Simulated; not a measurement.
# Li6As2O8, PBE: a self-consistent calculation at fixed positions

Program: an electronic-structure code (development build), plane waves with its own PAW datasets. The cell is a known structure type with other elements put in, then strained and with its atoms displaced. It was generated, and needn't be a real material.

## Input

Lengths are in Å, energies in eV and positions fractional. Keys for the starting density, mixing and convergence are left out.

```yaml
crystal:
  lattice:
    - [6.533582, 0.042857, -0.203838]
    - [0.036721, 5.442471, 0.011968]
    - [-0.16185, 0.011091, 4.903677]
  atoms:
    - { symbol: Li, position: [0.250076, 0.321574, 0.990082] }
    - { symbol: Li, position: [0.250631, 0.674494, 0.487724] }
    - { symbol: Li, position: [0.748819, 0.322954, 0.990134] }
    - { symbol: Li, position: [0.751235, 0.671543, 0.484091] }
    - { symbol: Li, position: [0.502117, 0.839762, 0.994431] }
    - { symbol: Li, position: [0.998424, 0.159555, 0.486034] }
    - { symbol: As, position: [0.997296, 0.827613, 0.002575] }
    - { symbol: As, position: [0.500141, 0.175405, 0.494824] }
    - { symbol: O, position: [0.205568, 0.68358, 0.899148] }
    - { symbol: O, position: [0.288868, 0.32086, 0.393419] }
    - { symbol: O, position: [0.796333, 0.682466, 0.898679] }
    - { symbol: O, position: [0.704522, 0.309805, 0.399767] }
    - { symbol: O, position: [0.998457, 0.108352, 0.903377] }
    - { symbol: O, position: [0.502005, 0.894342, 0.395991] }
    - { symbol: O, position: [0.500439, 0.179745, 0.817483] }
    - { symbol: O, position: [0.005204, 0.817652, 0.318482] }
kpoints:
  mp_grid: { grid: [3, 4, 4], shift: [0.0, 0.0, 0.5] }
magnetization:
  spin_polarized: false
scf:
  occupations: { method: fermi_dirac }
  lower_state_search: "off"
hamiltonian:
  pseudopotentials: { kind: paw }
  xc: pbe
basis:
  ecutwfc: 420
```

## Result

- Free energy: -15488.5647 eV per cell, -968.0353 eV per atom (its zero depends on the PAW datasets)
- Energy extrapolated to zero smearing: -15488.5647 eV per cell
- Valence electrons: 96
- k-points at the start of the run: 24
- Spin: not polarised

Electrons near each atom are the smooth valence density's integral over a sphere (radii in Å: Li 1.40, As 1.40, O 0.95). The spheres may overlap, only waves up to 11 Å⁻¹ are summed, and the values aren't ionic charges.

| Atom | Electrons |
|---|---|
| Li 1 | 3.34 |
| Li 2 | 3.39 |
| Li 3 | 3.33 |
| Li 4 | 3.23 |
| Li 5 | 3.10 |
| Li 6 | 3.05 |
| As 7 | 18.35 |
| As 8 | 18.18 |
| O 9 | 5.83 |
| O 10 | 5.88 |
| O 11 | 5.92 |
| O 12 | 5.88 |
| O 13 | 5.91 |
| O 14 | 5.91 |
| O 15 | 5.96 |
| O 16 | 6.02 |

Long-wave Fourier components of the smooth valence density, as the integral over the cell of the density times exp(-iG·r), in electrons:

| h k l | d, Å | Re | Im |
|---|---|---|---|
| 1 0 0 | 6.523 | 0.21 | 0.13 |
| 0 1 0 | 5.442 | 14.4 | -0.23 |
| 0 0 1 | 4.896 | 0.27 | -1.14 |
| 1 1 0 | 4.207 | 0.09 | 25.7 |
| 1 -1 0 | 4.151 | -0.20 | -24.7 |
| 1 0 -1 | 4.042 | 27.5 | 0.17 |
| 1 0 1 | 3.800 | 26.2 | 0.13 |
| 0 1 1 | 3.649 | 1.46 | 21.0 |
| 0 1 -1 | 3.631 | -0.97 | 21.6 |
| 2 0 0 | 3.261 | 19.3 | -0.30 |
| 1 1 -1 | 3.252 | 9.25 | 0.33 |
| 1 -1 -1 | 3.239 | 10.4 | 0.68 |
| 1 1 1 | 3.133 | 9.88 | -0.77 |
| 1 -1 1 | 3.099 | 10.1 | -0.64 |

This state isn't known to be the ground state.
